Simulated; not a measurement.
# Ti2O4, r2SCAN with spin-orbit coupling: a self-consistent calculation at fixed positions

Program: an electronic-structure code (development build), plane waves with its own PAW datasets. The cell is strained, with displaced atoms. It was generated, and needn't be a real material.

## Input

Lengths are in Å, energies in eV and positions fractional. Keys for the starting density, mixing and convergence are left out.

```yaml
crystal:
  lattice:
    - [-1.98895068, 1.84548642, 4.76599012]
    - [1.77701721, -1.82427111, 4.67331899]
    - [1.99735518, 1.8326756, -4.75755753]
  atoms:
    - { symbol: Ti, position: [0.99638687, 0.98080884, 0.98263865], spin: 1, spin_axis: [-0.36267, 0.33651, 0.86904] }
    - { symbol: Ti, position: [0.73279927, 0.25286641, 0.47998723], spin: 1, spin_axis: [-0.36267, 0.33651, 0.86904] }
    - { symbol: O, position: [0.16097598, 0.19708807, 0.98977573] }
    - { symbol: O, position: [0.95604274, 0.46212309, 0.53849974] }
    - { symbol: O, position: [0.5693419, 0.09025729, 0.501411] }
    - { symbol: O, position: [0.82233518, 0.82388111, 0.98150285] }
kpoints:
  mp_grid: { grid: [5, 5, 7], shift: [0.5, 0.0, 0.0] }
magnetization:
  noncollinear: true
  spin_orbit: true
scf:
  occupations: { method: fermi_dirac }
hamiltonian:
  pseudopotentials: { kind: paw_fr }
  xc: r2scan
total_charge: -1
basis:
  ecutwfc: 500
```

## Result

- Free energy: -7273.8838 eV per cell, -1212.3140 eV per atom (its zero depends on the PAW datasets)
- Energy extrapolated to zero smearing: -7273.8548 eV per cell
- Valence electrons: 49
- k-points at the start of the run: 175
- Spin: spinor wavefunctions
- Total spin moment of the cell: about (-0.4, 0.3, 0.9) μB

Electrons near each atom are the smooth valence density's integral over a sphere (radii in Å: Ti 1.40, O 0.95). The spheres may overlap, only waves up to 11 Å⁻¹ are summed, and the values aren't ionic charges. The spin moments are the program's own, under a smooth weight round each atom that overlaps its neighbours', so an atom can show some of a neighbour's spin and they needn't add up to the total.

| Atom | Electrons | Spin moment (x, y, z), μB |
|---|---|---|
| Ti 1 | 13.94 | -0.11, 0.10, 0.27 |
| Ti 2 | 13.35 | -0.19, 0.18, 0.45 |
| O 3 | 6.00 | -0.04, 0.03, 0.09 |
| O 4 | 6.01 | -0.03, 0.03, 0.07 |
| O 5 | 6.06 | -0.03, 0.03, 0.07 |
| O 6 | 6.14 | -0.04, 0.04, 0.09 |

Long-wave Fourier components of the smooth valence density, as its integral over the cell times exp(-iG·r), in electrons:

| h k l | d, Å | Re | Im |
|---|---|---|---|
| 1 1 -1 | 4.716 | 0.44 | 0.47 |
| 1 0 -1 | 3.557 | 13.3 | -13.7 |
| 0 1 0 | 3.449 | 10.9 | -11.2 |
| 1 0 0 | 3.432 | 12.2 | 11.7 |
| 0 1 -1 | 3.421 | 13.3 | 12.2 |
| 0 0 1 | 2.639 | 0.09 | 1.71 |
| 1 -1 0 | 2.627 | -0.05 | -1.22 |
| 2 1 -2 | 2.470 | -1.91 | -0.75 |
| 2 1 -1 | 2.396 | 0.17 | 1.90 |
| 1 2 -2 | 2.384 | -1.20 | 3.82 |
| 1 2 -1 | 2.364 | -3.17 | 1.12 |
| 2 2 -2 | 2.358 | 8.37 | 0.73 |
| 1 1 -2 | 2.331 | 3.28 | -0.57 |
| 2 0 -1 | 2.329 | 2.80 | 0.27 |

This state isn't known to be the ground state.
